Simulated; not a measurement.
# LuF6Cr, r2SCAN +U: a self-consistent calculation at fixed positions

Program: an electronic-structure code (development build), plane waves with its own PAW datasets. The cell is a known structure type with other elements put in, then strained and with its atoms displaced. It was generated, and needn't be a real material.

## Input

Lengths are in Å, energies in eV and positions fractional. Keys for the starting density, mixing and convergence are left out.

```yaml
crystal:
  lattice:
    - [3.427077, 2.049808, 2.26693]
    - [-3.401913, 2.017183, 2.257098]
    - [-0.015672, -4.046959, 2.244044]
  atoms:
    - { symbol: Lu, position: [0.498954, 0.506365, 0.496412] }
    - { symbol: F, position: [0.259737, 0.87061, 0.254563] }
    - { symbol: F, position: [0.268486, 0.272868, 0.887887] }
    - { symbol: F, position: [0.898162, 0.270316, 0.273621] }
    - { symbol: F, position: [0.761049, 0.114819, 0.734863] }
    - { symbol: F, position: [0.117981, 0.755718, 0.752411] }
    - { symbol: F, position: [0.747006, 0.719252, 0.120507] }
    - { symbol: Cr, position: [0.99877, 2.4e-05, 0.023582], spin: -2.33 }
kpoints:
  mp_grid: { grid: [4, 4, 4], shift: [0.0, 0.0, 0.5] }
magnetization:
  spin_polarized: true
scf:
  occupations: { method: fermi_dirac }
  lower_state_search: "off"
hamiltonian:
  pseudopotentials: { kind: paw }
  xc: r2scan
  hubbard:
    projectors: all-electron-ortho-atomic
    sites: [{ species: Cr, l: d, u: 4.3, j: 0.97 }]
basis:
  ecutwfc: 500
```

## Result

- Free energy: -22991.1301 eV per cell, -2873.8913 eV per atom (its zero depends on the PAW datasets)
- Valence electrons: 81
- Spin: collinear
- Total spin moment of the cell: about -3.0 μB

Electrons near each atom are the smooth valence density's integral over a sphere (radii in Å: Lu 1.40, F 0.96, Cr 1.40). The spheres may overlap, only waves up to 11 Å⁻¹ are summed, and the values aren't ionic charges. The spin moments are the program's own, from other spheres that don't overlap.

| Atom | Electrons | Spin moment, μB |
|---|---|---|
| Lu 1 | 22.29 | -0.01 |
| F 2 | 6.87 | -0.04 |
| F 3 | 6.77 | -0.01 |
| F 4 | 6.85 | -0.04 |
| F 5 | 6.82 | -0.03 |
| F 6 | 6.83 | -0.03 |
| F 7 | 6.82 | -0.03 |
| Cr 8 | 16.51 | -2.12 |

Eigenvalues of the Hubbard occupation matrices (spin up; spin down):

- Cr 8 3d: 0.09 0.10 0.11 0.22 0.24; 0.23 0.24 0.97 0.97 0.98

Long-wave Fourier components of the smooth valence density, as its integral over the cell times exp(-iG·r), in electrons:

| h k l | d, Å | Re | Im |
|---|---|---|---|
| 0 0 1 | 4.510 | -1.26 | -2.26 |
| 1 0 0 | 4.492 | 0.00 | -0.52 |
| 0 1 0 | 4.461 | -2.55 | 1.21 |
| 1 0 -1 | 3.500 | 23.3 | 0.02 |
| 0 1 -1 | 3.471 | 21.9 | -0.29 |
| 1 -1 0 | 3.414 | 23.7 | 0.74 |
| 1 1 0 | 2.964 | 29.7 | -1.23 |
| 1 0 1 | 2.939 | 28.0 | -1.78 |
| 0 1 1 | 2.938 | 28.1 | 0.67 |
| 1 1 -1 | 2.779 | 1.49 | 1.50 |
| 1 -1 -1 | 2.729 | 1.51 | -1.37 |
| 1 -1 1 | 2.716 | 0.61 | -2.91 |
| 1 1 1 | 2.256 | -29.2 | 1.03 |
| 0 0 2 | 2.255 | 4.44 | -0.75 |

This state isn't known to be the ground state.
